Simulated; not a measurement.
# Re8Si8, PBE: a self-consistent calculation at fixed positions

Program: an electronic-structure code (development build), plane waves with its own PAW datasets. The cell is strained, with displaced atoms. It was generated, and needn't be a real material.

## Input

Lengths are in Å, energies in eV and positions fractional. Keys for the starting density, mixing and convergence are left out.

```yaml
crystal:
  lattice:
    - [4.963393, -0.087091, -4.620207]
    - [0.027256, 4.928929, 0.114346]
    - [4.91929, 0.141602, 4.576103]
  atoms:
    - { symbol: Re, position: [0.020363, 0.13315, 0.130204] }
    - { symbol: Re, position: [0.502583, 0.156077, 0.65277] }
    - { symbol: Re, position: [0.375974, 0.890625, 0.019642] }
    - { symbol: Re, position: [0.843677, 0.840831, 0.490311] }
    - { symbol: Re, position: [0.405897, 0.353992, 0.300391] }
    - { symbol: Re, position: [0.868733, 0.387102, 0.746698] }
    - { symbol: Re, position: [0.244792, 0.67789, 0.634646] }
    - { symbol: Re, position: [0.75861, 0.644669, 0.137578] }
    - { symbol: Si, position: [0.990296, 0.817124, 0.838832] }
    - { symbol: Si, position: [0.512946, 0.846055, 0.330928] }
    - { symbol: Si, position: [0.112677, 0.125739, 0.490896] }
    - { symbol: Si, position: [0.659463, 0.136422, 0.053392] }
    - { symbol: Si, position: [0.097649, 0.64679, 0.268869] }
    - { symbol: Si, position: [0.620869, 0.658347, 0.74326] }
    - { symbol: Si, position: [0.230817, 0.34469, 0.89198] }
    - { symbol: Si, position: [0.778332, 0.345056, 0.418055] }
kpoints:
  mp_grid: { grid: [3, 4, 3], shift: [0.5, 0.5, 0.0] }
magnetization:
  spin_polarized: false
scf:
  occupations: { method: fermi_dirac }
  lower_state_search: "off"
hamiltonian:
  pseudopotentials: { kind: paw }
  xc: pbe
basis:
  ecutwfc: 420
```

## Result

- Free energy: -92030.6677 eV per cell, -5751.9167 eV per atom (its zero depends on the PAW datasets)
- Energy extrapolated to zero smearing: -92030.5141 eV per cell
- Valence electrons: 152
- k-points at the start of the run: 18
- Spin: not polarised

Electrons near each atom are the smooth valence density's integral over a sphere (radii in Å: Re 1.40, Si 1.40). The spheres may overlap, only waves up to 11 Å⁻¹ are summed, and the values aren't ionic charges.

| Atom | Electrons |
|---|---|
| Re 1 | 14.00 |
| Re 2 | 13.76 |
| Re 3 | 13.93 |
| Re 4 | 14.31 |
| Re 5 | 13.83 |
| Re 6 | 14.18 |
| Re 7 | 13.97 |
| Re 8 | 14.09 |
| Si 9 | 4.11 |
| Si 10 | 4.27 |
| Si 11 | 4.00 |
| Si 12 | 4.06 |
| Si 13 | 3.85 |
| Si 14 | 4.22 |
| Si 15 | 4.00 |
| Si 16 | 4.29 |

Long-wave Fourier components of the smooth valence density, as the integral over the cell of the density times exp(-iG·r), in electrons:

| h k l | d, Å | Re | Im |
|---|---|---|---|
| 1 0 0 | 6.762 | -1.11 | 3.95 |
| 0 0 1 | 6.697 | -3.98 | -1.57 |
| 1 0 1 | 4.941 | 3.46 | -1.91 |
| 0 1 0 | 4.924 | 1.57 | 2.41 |
| 1 0 -1 | 4.594 | 0.51 | -2.51 |
| 0 1 1 | 4.051 | 5.41 | -3.81 |
| 1 -1 0 | 4.034 | -0.45 | -9.58 |
| 1 1 0 | 3.929 | -4.67 | -2.00 |
| 0 1 -1 | 3.889 | 4.43 | 2.31 |
| 1 1 1 | 3.508 | -4.03 | -28.7 |
| 1 -1 1 | 3.468 | -1.04 | -30.5 |
| 1 -1 -1 | 3.443 | -5.08 | 35.4 |
| 2 0 0 | 3.381 | -0.66 | 27.9 |
| 0 0 2 | 3.348 | -5.50 | -27.5 |

This state isn't known to be the ground state.
